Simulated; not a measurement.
# K2BRh6, PBEsol +U: a self-consistent calculation at fixed positions

Program: an electronic-structure code (development build), plane waves with its own PAW datasets. The cell is a known structure type with other elements put in, at an estimated volume. It was generated, and needn't be a real material.

## Input

Lengths are in Å, energies in eV and positions fractional. Keys for the starting density, mixing and convergence are left out.

```yaml
crystal:
  lattice:
    - [0.0, 4.179375, 4.179375]
    - [4.179375, 0.0, 4.179375]
    - [4.179375, 4.179375, 0.0]
  atoms:
    - { symbol: K, position: [0.25, 0.25, 0.25] }
    - { symbol: K, position: [0.75, 0.75, 0.75] }
    - { symbol: B, position: [0.0, 0.0, 0.0] }
    - { symbol: Rh, position: [0.794, 0.206, 0.206] }
    - { symbol: Rh, position: [0.206, 0.794, 0.206] }
    - { symbol: Rh, position: [0.206, 0.794, 0.794] }
    - { symbol: Rh, position: [0.794, 0.206, 0.794] }
    - { symbol: Rh, position: [0.206, 0.206, 0.794] }
    - { symbol: Rh, position: [0.794, 0.794, 0.206] }
kpoints:
  mp_grid: { grid: [4, 4, 4], shift: [0.0, 0.0, 0.0] }
magnetization:
  spin_polarized: false
scf:
  occupations: { method: fermi_dirac }
  lower_state_search: "off"
hamiltonian:
  pseudopotentials: { kind: paw }
  xc: pbesol
  hubbard:
    projectors: atomic
    sites: [{ species: Rh, l: d, u: 2.48, j: 0.87 }]
basis:
  ecutwfc: 420
```

## Result

- Free energy: -41196.3241 eV per cell, -4577.3693 eV per atom (its zero depends on the PAW datasets)
- Energy extrapolated to zero smearing: -41196.2149 eV per cell
- Valence electrons: 123
- k-points at the start of the run: 8
- Spin: not polarised

Electrons near each atom are the smooth valence density's integral over a sphere (radii in Å: K 1.40, B 1.15, Rh 1.40). The spheres may overlap, only waves up to 11 Å⁻¹ are summed, and the values aren't ionic charges.

| Atom | Electrons |
|---|---|
| K 1 | 8.16 |
| K 2 | 8.16 |
| B 3 | 7.59 |
| Rh 4 | 16.98 |
| Rh 5 | 16.98 |
| Rh 6 | 16.98 |
| Rh 7 | 16.98 |
| Rh 8 | 16.98 |
| Rh 9 | 16.98 |

Eigenvalues of the Hubbard occupation matrices (for one spin):

- Rh 4 4d: 0.83 0.85 0.85 0.94 0.98
- Rh 5 4d: 0.83 0.85 0.85 0.94 0.98
- Rh 6 4d: 0.83 0.85 0.85 0.94 0.98
- Rh 7 4d: 0.83 0.85 0.85 0.94 0.98
- Rh 8 4d: 0.83 0.85 0.85 0.94 0.98
- Rh 9 4d: 0.83 0.85 0.85 0.94 0.98

Long-wave Fourier components of the smooth valence density, as its integral over the cell times exp(-iG·r), in electrons:

| h k l | d, Å | Re | Im |
|---|---|---|---|
| 0 0 1 | 4.826 | 25.4 | 0.00 |
| 0 1 0 | 4.826 | 25.4 | 0.00 |
| 1 0 0 | 4.826 | 25.4 | 0.00 |
| 1 1 1 | 4.826 | 25.4 | 0.00 |
| 0 1 1 | 4.179 | 19.6 | 0.00 |
| 1 0 1 | 4.179 | 19.6 | 0.00 |
| 1 1 0 | 4.179 | 19.6 | 0.00 |
| 0 1 -1 | 2.955 | -3.28 | 0.00 |
| 1 0 -1 | 2.955 | -3.28 | 0.00 |
| 1 1 2 | 2.955 | -3.28 | 0.00 |
| 1 2 1 | 2.955 | -3.28 | 0.00 |
| 1 -1 0 | 2.955 | -3.28 | 0.00 |
| 2 1 1 | 2.955 | -3.28 | 0.00 |
| 0 1 2 | 2.520 | -2.49 | 0.00 |

This state isn't known to be the ground state.
